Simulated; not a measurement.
# AgSb2F12, PBE: a self-consistent calculation at fixed positions

Program: an electronic-structure code (development build), plane waves with its own PAW datasets. The cell is a slab in vacuum. It was generated, and needn't be a real material.

## Input

Lengths are in Å, energies in eV and positions fractional. Keys for the starting density, mixing and convergence are left out.

```yaml
crystal:
  lattice:
    - [9.515131, 0.0, 0.0]
    - [-0.737465, 5.457528, 0.0]
    - [0.0, 0.0, 20.8902406]
  atoms:
    - { symbol: Ag, position: [0.348593, 0.700106, 0.53279076] }
    - { symbol: Sb, position: [0.188849, 0.152344, 0.42699875] }
    - { symbol: Sb, position: [0.696988, 0.683515, 0.42946859] }
    - { symbol: F, position: [0.120672, 0.151089, 0.50326318] }
    - { symbol: F, position: [0.589433, 0.180627, 0.56370824] }
    - { symbol: F, position: [0.294943, 0.450214, 0.44470687] }
    - { symbol: F, position: [0.60737, 0.386831, 0.40688856] }
    - { symbol: F, position: [0.116509, 0.887958, 0.41459688] }
    - { symbol: F, position: [0.808733, 0.003675, 0.44201196] }
    - { symbol: F, position: [0.845427, 0.892503, 0.58342554] }
    - { symbol: F, position: [0.861743, 0.529487, 0.4721667] }
    - { symbol: F, position: [0.352295, 0.033643, 0.47454178] }
    - { symbol: F, position: [0.349288, 0.397288, 0.59311144] }
    - { symbol: F, position: [0.095373, 0.678641, 0.56144043] }
    - { symbol: F, position: [0.601374, 0.634359, 0.49014991] }
kpoints:
  mp_grid: { grid: [2, 4, 1], shift: [0.0, 0.0, 0.0] }
magnetization:
  spin_polarized: false
scf:
  occupations: { method: fermi_dirac, width: 0.0306 }
  lower_state_search: "off"
hamiltonian:
  pseudopotentials: { kind: paw }
  xc: pbe
efield:
  axis: 3
  dipole_correction: true
basis:
  ecutwfc: 420
```

## Result

- Free energy: -30235.7424 eV per cell, -2015.7162 eV per atom (its zero depends on the PAW datasets)
- Energy extrapolated to zero smearing: -30235.6818 eV per cell
- Valence electrons: 133
- k-points at the start of the run: 6
- Spin: not polarised

Electrons near each atom are the smooth valence density's integral over a sphere (radii in Å: Ag 1.40, Sb 1.40, F 0.96). The spheres may overlap, only waves up to 11 Å⁻¹ are summed, and the values aren't ionic charges.

| Atom | Electrons |
|---|---|
| Ag 1 | 17.67 |
| Sb 2 | 15.62 |
| Sb 3 | 14.98 |
| F 4 | 6.83 |
| F 5 | 6.36 |
| F 6 | 6.75 |
| F 7 | 6.77 |
| F 8 | 7.06 |
| F 9 | 6.64 |
| F 10 | 6.31 |
| F 11 | 6.60 |
| F 12 | 6.70 |
| F 13 | 6.48 |
| F 14 | 6.39 |
| F 15 | 7.03 |

Long-wave Fourier components of the smooth valence density, as the integral over the cell of the density times exp(-iG·r), in electrons:

| h k l | d, Å | Re | Im |
|---|---|---|---|
| 0 0 1 | 20.890 | -122 | -10.9 |
| 0 0 2 | 10.445 | 92.9 | 18.8 |
| 1 0 0 | 9.429 | -9.78 | -15.7 |
| 1 0 1 | 8.595 | 12.9 | 12.8 |
| 1 0 -1 | 8.595 | 5.66 | 17.5 |
| 1 0 2 | 6.999 | -14.5 | -9.30 |
| 1 0 -2 | 6.999 | -1.32 | -18.0 |
| 0 0 3 | 6.963 | -53.6 | -21.9 |
| 1 0 3 | 5.602 | 14.7 | 5.78 |
| 1 0 -3 | 5.602 | -2.34 | 17.3 |
| 0 1 0 | 5.457 | -3.56 | 13.6 |
| 0 1 1 | 5.280 | 0.27 | -15.4 |
| 0 1 -1 | 5.280 | 6.48 | -11.7 |
| 0 0 4 | 5.223 | 14.4 | 20.1 |

This state isn't known to be the ground state.
